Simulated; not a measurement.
# AuS, RPBE: a self-consistent calculation at fixed positions

Program: an electronic-structure code (development build), plane waves with its own PAW datasets. The cell is a known structure type with other elements put in, at an estimated volume. It was generated, and needn't be a real material.

## Input

Lengths are in Å, energies in eV and positions fractional. Keys for the starting density, mixing and convergence are left out.

```yaml
crystal:
  lattice:
    - [0.0, 2.594063, 2.594063]
    - [2.594063, 0.0, 2.594063]
    - [2.594063, 2.594063, 0.0]
  atoms:
    - { symbol: Au, position: [0.5, 0.5, 0.5] }
    - { symbol: S, position: [0.0, 0.0, 0.0] }
kpoints:
  mp_grid: { grid: [6, 6, 6], shift: [0.0, 0.0, 0.0] }
magnetization:
  spin_polarized: false
scf:
  occupations: { method: gaussian, width: 0.0437 }
  lower_state_search: "off"
hamiltonian:
  pseudopotentials: { kind: paw }
  xc: rpbe
basis:
  ecutwfc: 420
```

## Result

- Free energy: -14068.4428 eV per cell, -7034.2214 eV per atom (its zero depends on the PAW datasets)
- Energy extrapolated to zero smearing: -14068.4420 eV per cell
- Valence electrons: 25
- k-points at the start of the run: 16
- Spin: not polarised

Electrons near each atom are the smooth valence density's integral over a sphere (radii in Å: Au 1.40, S 1.32). The spheres may overlap, only waves up to 11 Å⁻¹ are summed, and the values aren't ionic charges.

| Atom | Electrons |
|---|---|
| Au 1 | 17.84 |
| S 2 | 5.36 |

Long-wave Fourier components of the smooth valence density, as its integral over the cell times exp(-iG·r), in electrons:

| h k l | d, Å | Re | Im |
|---|---|---|---|
| 0 0 1 | 2.995 | -9.11 | 0.00 |
| 0 1 0 | 2.995 | -9.11 | 0.00 |
| 1 0 0 | 2.995 | -9.11 | 0.00 |
| 1 1 1 | 2.995 | -9.11 | 0.00 |
| 0 1 1 | 2.594 | 12.0 | 0.00 |
| 1 0 1 | 2.594 | 12.0 | 0.00 |
| 1 1 0 | 2.594 | 12.0 | 0.00 |
| 0 1 -1 | 1.834 | 6.52 | 0.00 |
| 1 0 -1 | 1.834 | 6.52 | 0.00 |
| 1 1 2 | 1.834 | 6.52 | 0.00 |
| 1 -1 0 | 1.834 | 6.52 | 0.00 |
| 1 2 1 | 1.834 | 6.52 | 0.00 |
| 2 1 1 | 1.834 | 6.52 | 0.00 |
| 0 1 2 | 1.564 | -4.18 | 0.00 |

This state isn't known to be the ground state.
